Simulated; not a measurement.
# Mo8S12, r2SCAN: a self-consistent calculation at fixed positions

Program: an electronic-structure code (development build), plane waves with its own PAW datasets. The cell is disordered. It was generated, and needn't be a real material.

## Input

Lengths are in Å, energies in eV and positions fractional. Keys for the starting density, mixing and convergence are left out.

```yaml
crystal:
  lattice:
    - [6.888507, -0.396484, -0.969518]
    - [-0.513101, 6.160546, 4.913544]
    - [-1.059549, -1.87362, 6.947462]
  atoms:
    - { symbol: Mo, position: [0.779525, 0.39139, 0.459802] }
    - { symbol: Mo, position: [0.330716, 0.766571, 0.432107] }
    - { symbol: Mo, position: [0.071448, 0.1087, 0.702723] }
    - { symbol: Mo, position: [0.761514, 0.608938, 0.755408] }
    - { symbol: S, position: [0.144145, 0.432415, 0.38827] }
    - { symbol: S, position: [0.443406, 0.407878, 0.628824] }
    - { symbol: S, position: [0.926772, 0.348753, 0.126529] }
    - { symbol: S, position: [0.187757, 0.483203, 0.754295] }
    - { symbol: S, position: [0.100532, 0.799117, 0.652805] }
    - { symbol: S, position: [0.901529, 0.749416, 0.360436] }
    - { symbol: S, position: [0.4295, 0.461345, 0.200344] }
    - { symbol: S, position: [0.628914, 0.04022, 0.584839] }
    - { symbol: S, position: [0.153737, 0.216427, 0.04894] }
    - { symbol: S, position: [0.019861, 0.05172, 0.344556] }
    - { symbol: S, position: [0.334222, 0.18794, 0.457704] }
    - { symbol: S, position: [0.676768, 0.946404, 0.335684] }
    - { symbol: Mo, position: [0.801874, 0.020257, 0.993856] }
    - { symbol: Mo, position: [0.095855, 0.730442, 0.041466] }
    - { symbol: Mo, position: [0.537133, 0.252276, 0.03602] }
    - { symbol: Mo, position: [0.4709, 0.760918, 0.870593] }
kpoints:
  mp_grid: { grid: [3, 3, 3], shift: [0.5, 0.5, 0.0] }
magnetization:
  spin_polarized: false
scf:
  occupations: { method: methfessel_paxton, width: 0.0441 }
  lower_state_search: "off"
hamiltonian:
  pseudopotentials: { kind: paw }
  xc: r2scan
basis:
  ecutwfc: 500
```

## Result

- Free energy: -50587.9991 eV per cell, -2529.4000 eV per atom (its zero depends on the PAW datasets)
- Energy extrapolated to zero smearing: -50587.9988 eV per cell
- Valence electrons: 184
- k-points at the start of the run: 14
- Spin: not polarised

Electrons near each atom are the smooth valence density's integral over a sphere (radii in Å: Mo 1.40, S 1.32). The spheres may overlap, only waves up to 11 Å⁻¹ are summed, and the values aren't ionic charges.

| Atom | Electrons |
|---|---|
| Mo 1 | 12.28 |
| Mo 2 | 12.32 |
| Mo 3 | 12.34 |
| Mo 4 | 12.26 |
| S 5 | 5.59 |
| S 6 | 5.43 |
| S 7 | 5.46 |
| S 8 | 5.35 |
| S 9 | 5.60 |
| S 10 | 5.51 |
| S 11 | 5.40 |
| S 12 | 5.39 |
| S 13 | 5.49 |
| S 14 | 5.73 |
| S 15 | 5.55 |
| S 16 | 5.52 |
| Mo 17 | 12.36 |
| Mo 18 | 12.28 |
| Mo 19 | 12.29 |
| Mo 20 | 12.29 |

Long-wave Fourier components of the smooth valence density, as its integral over the cell times exp(-iG·r), in electrons:

| h k l | d, Å | Re | Im |
|---|---|---|---|
| 0 1 0 | 7.190 | 0.30 | 3.43 |
| 1 0 0 | 6.689 | 6.27 | 2.22 |
| 0 0 1 | 6.516 | 0.40 | 7.74 |
| 0 1 1 | 6.082 | -2.60 | 0.37 |
| 1 -1 -1 | 5.287 | 4.50 | -8.89 |
| 1 0 -1 | 5.233 | -0.09 | 6.94 |
| 1 -1 0 | 5.166 | -1.36 | 1.74 |
| 1 1 0 | 4.667 | 16.5 | 1.55 |
| 1 0 1 | 4.253 | -3.70 | 4.19 |
| 0 1 -1 | 4.126 | 15.1 | 1.22 |
| 1 1 1 | 3.985 | 18.2 | 17.0 |
| 0 2 1 | 3.801 | 6.48 | -6.78 |
| 1 -2 -1 | 3.683 | 4.49 | 8.83 |
| 1 1 -1 | 3.629 | -14.1 | 23.4 |

This state isn't known to be the ground state.
